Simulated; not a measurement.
# CoBe, a composed functional: a self-consistent calculation at fixed positions

Program: an electronic-structure code (development build), plane waves with its own PAW datasets. The cell is a crystal's, with a point defect. It was generated, and needn't be a real material.

## Input

Lengths are in Å, energies in eV and positions fractional. Keys for the starting density, mixing and convergence are left out.

```yaml
crystal:
  lattice:
    - [2.624465, -0.004552, -0.003408]
    - [-0.004552, 2.621412, -0.006477]
    - [-0.003408, -0.006477, 2.619742]
  atoms:
    - { symbol: Co, position: [0.987178, 0.018897, 0.989823], spin: 3.0 }
    - { symbol: Be, position: [0.492511, 0.504193, 0.478577] }
kpoints:
  mp_grid: { grid: [7, 7, 7], shift: [0, 0, 0] }
magnetization:
  spin_polarized: true
scf:
  occupations: { method: fermi_dirac, width: 0.1133 }
hamiltonian:
  pseudopotentials: { kind: paw }
  xc:
    exchange: hjs_pbesol
    correlation: pbesol
    exx: { coeff: 0.256, omega: 0.205 }
basis:
  ecutwfc: 420
```

## Result

- Free energy: -5192.1776 eV per cell, -2596.0888 eV per atom (its zero depends on the PAW datasets)
- Energy extrapolated to zero smearing: -5192.1662 eV per cell
- Valence electrons: 19
- k-points at the start of the run: 172
- Spin: collinear
- Total spin moment of the cell: about 1.1 μB

Electrons near each atom are the smooth valence density's integral over a sphere (radii in Å: Co 1.39, Be 1.31). The spheres may overlap, only waves up to 11 Å⁻¹ are summed, and the values aren't ionic charges. The spin moments are the program's own, from other spheres that don't overlap.

| Atom | Electrons | Spin moment, μB |
|---|---|---|
| Co 1 | 17.21 | 1.33 |
| Be 2 | 2.47 | -0.09 |

Long-wave Fourier components of the smooth valence density, as its integral over the cell times exp(-iG·r), in electrons:

| h k l | d, Å | Re | Im |
|---|---|---|---|
| 1 0 0 | 2.624 | 11.2 | 0.92 |
| 0 1 0 | 2.621 | 11.2 | -1.39 |
| 0 0 1 | 2.620 | 11.3 | 0.69 |
| 1 -1 0 | 1.858 | 8.73 | 1.76 |
| 0 1 -1 | 1.858 | 8.80 | -1.63 |
| 1 0 -1 | 1.857 | 8.89 | 0.15 |
| 1 0 1 | 1.852 | 8.78 | 1.28 |
| 1 1 0 | 1.851 | 8.86 | -0.34 |
| 0 1 1 | 1.848 | 8.89 | -0.48 |
| 1 -1 1 | 1.517 | 7.01 | 1.89 |
| 1 1 -1 | 1.516 | 7.22 | -0.74 |
| 1 -1 -1 | 1.514 | 7.18 | 0.96 |
| 1 1 1 | 1.508 | 7.21 | 0.20 |
| 2 0 0 | 1.312 | 5.61 | 0.92 |

This state isn't known to be the ground state.
